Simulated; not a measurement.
# BaSm2CoO5, PBE: a self-consistent calculation at fixed positions

Program: an electronic-structure code (development build), plane waves with its own PAW datasets. The cell is strained, with displaced atoms. It was generated, and needn't be a real material.

## Input

Lengths are in Å, energies in eV and positions fractional. Keys for the starting density, mixing and convergence are left out.

```yaml
crystal:
  lattice:
    - [0.007143, 5.836821, 0.018673]
    - [3.796722, 0.004584, -0.047949]
    - [1.976001, 2.902192, -6.007858]
  atoms:
    - { symbol: Ba, position: [0.979398, 0.006087, 0.012754] }
    - { symbol: Sm, position: [0.68571, 0.240084, 0.584972] }
    - { symbol: Sm, position: [0.274077, 0.796615, 0.410411] }
    - { symbol: Co, position: [0.476988, 0.465671, 0.020309] }
    - { symbol: O, position: [0.443373, 0.933103, 0.042502] }
    - { symbol: O, position: [0.115313, 0.328879, 0.289416] }
    - { symbol: O, position: [0.590519, 0.328481, 0.306145] }
    - { symbol: O, position: [0.900677, 0.723557, 0.668087] }
    - { symbol: O, position: [0.368025, 0.634753, 0.742436] }
kpoints:
  mp_grid: { grid: [4, 5, 3], shift: [0.0, 0.5, 0.0] }
magnetization:
  spin_polarized: false
scf:
  occupations: { method: fermi_dirac }
  lower_state_search: "off"
hamiltonian:
  pseudopotentials: { kind: paw }
  xc: pbe
basis:
  ecutwfc: 420
```

## Result

- Free energy: -30402.3693 eV per cell, -3378.0410 eV per atom (its zero depends on the PAW datasets)
- Energy extrapolated to zero smearing: -30401.6292 eV per cell
- Valence electrons: 89
- k-points at the start of the run: 31
- Spin: not polarised

Electrons near each atom are the smooth valence density's integral over a sphere (radii in Å: Ba 1.40, Sm 1.40, Co 1.39, O 0.95). The spheres may overlap, only waves up to 11 Å⁻¹ are summed, and the values aren't ionic charges.

| Atom | Electrons |
|---|---|
| Ba 1 | 7.35 |
| Sm 2 | 13.79 |
| Sm 3 | 13.95 |
| Co 4 | 16.95 |
| O 5 | 5.72 |
| O 6 | 5.63 |
| O 7 | 5.64 |
| O 8 | 5.63 |
| O 9 | 5.58 |

Long-wave Fourier components of the smooth valence density, as its integral over the cell times exp(-iG·r), in electrons:

| h k l | d, Å | Re | Im |
|---|---|---|---|
| 0 0 1 | 5.992 | -0.89 | -4.59 |
| 1 0 0 | 5.261 | -20.2 | -5.70 |
| 1 0 1 | 5.234 | -21.6 | -2.37 |
| 0 1 1 | 3.645 | -11.2 | -1.29 |
| 0 1 0 | 3.593 | -9.48 | -1.57 |
| 1 0 -1 | 3.306 | -0.33 | -5.69 |
| 1 0 2 | 3.287 | 3.03 | 3.28 |
| 1 1 1 | 3.186 | -7.26 | 0.46 |
| 1 -1 0 | 3.178 | -3.58 | -4.02 |
| 0 0 2 | 2.996 | 13.0 | -5.01 |
| 2 0 1 | 2.918 | 18.0 | 7.64 |
| 1 -1 -1 | 2.837 | 23.5 | 5.09 |
| 1 1 2 | 2.834 | 24.0 | 1.53 |
| 1 1 0 | 2.793 | 26.8 | 5.26 |

This state isn't known to be the ground state.
